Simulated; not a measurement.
# Fe5Th, BLYP: a self-consistent calculation at fixed positions

Program: an electronic-structure code (development build), plane waves with its own PAW datasets. The cell is a known structure type with other elements put in, at an estimated volume. It was generated, and needn't be a real material.

## Input

Lengths are in Å, energies in eV and positions fractional. Keys for the starting density, mixing and convergence are left out.

```yaml
crystal:
  lattice:
    - [2.53209, 4.385707, 0.0]
    - [-2.53209, 4.385707, 0.0]
    - [0.0, 0.0, 4.053674]
  atoms:
    - { symbol: Fe, position: [0.5, 0.5, 0.5] }
    - { symbol: Fe, position: [0.5, 0.0, 0.5] }
    - { symbol: Fe, position: [0.0, 0.5, 0.5] }
    - { symbol: Fe, position: [0.3333, 0.3334, 0.0] }
    - { symbol: Fe, position: [0.6666, 0.6667, 0.0] }
    - { symbol: Th, position: [0.0, 0.0, 0.0] }
kpoints:
  mp_grid: { grid: [4, 4, 5], shift: [0.0, 0.0, 0.0] }
magnetization:
  spin_polarized: false
scf:
  occupations: { method: methfessel_paxton, width: 0.0352 }
  lower_state_search: "off"
hamiltonian:
  pseudopotentials: { kind: paw }
  xc: blyp
basis:
  ecutwfc: 420
```

## Result

- Free energy: -35705.2314 eV per cell, -5950.8719 eV per atom (its zero depends on the PAW datasets)
- Energy extrapolated to zero smearing: -35705.2311 eV per cell
- Valence electrons: 92
- k-points at the start of the run: 21
- Spin: not polarised

Electrons near each atom are the smooth valence density's integral over a sphere (radii in Å: Fe 1.40, Th 1.40). The spheres may overlap, only waves up to 11 Å⁻¹ are summed, and the values aren't ionic charges.

| Atom | Electrons |
|---|---|
| Fe 1 | 15.92 |
| Fe 2 | 15.93 |
| Fe 3 | 15.93 |
| Fe 4 | 15.95 |
| Fe 5 | 15.95 |
| Th 6 | 8.66 |

Long-wave Fourier components of the smooth valence density, as its integral over the cell times exp(-iG·r), in electrons:

| h k l | d, Å | Re | Im |
|---|---|---|---|
| 0 1 0 | 4.386 | -20.3 | 0.00 |
| 1 0 0 | 4.386 | -20.3 | 0.00 |
| 1 1 0 | 4.386 | -20.3 | 0.00 |
| 0 0 1 | 4.054 | -6.91 | 0.00 |
| 0 1 1 | 2.977 | 3.76 | 0.00 |
| 0 1 -1 | 2.977 | 3.76 | 0.00 |
| 1 0 1 | 2.977 | 3.76 | 0.00 |
| 1 0 -1 | 2.977 | 3.76 | 0.00 |
| 1 1 1 | 2.977 | 3.77 | 0.00 |
| 1 1 -1 | 2.977 | 3.77 | 0.00 |
| 1 -1 0 | 2.532 | 12.7 | 0.01 |
| 1 2 0 | 2.532 | 12.7 | -0.01 |
| 2 1 0 | 2.532 | 12.7 | 0.01 |
| 0 2 0 | 2.193 | 19.8 | 0.01 |

This state isn't known to be the ground state.
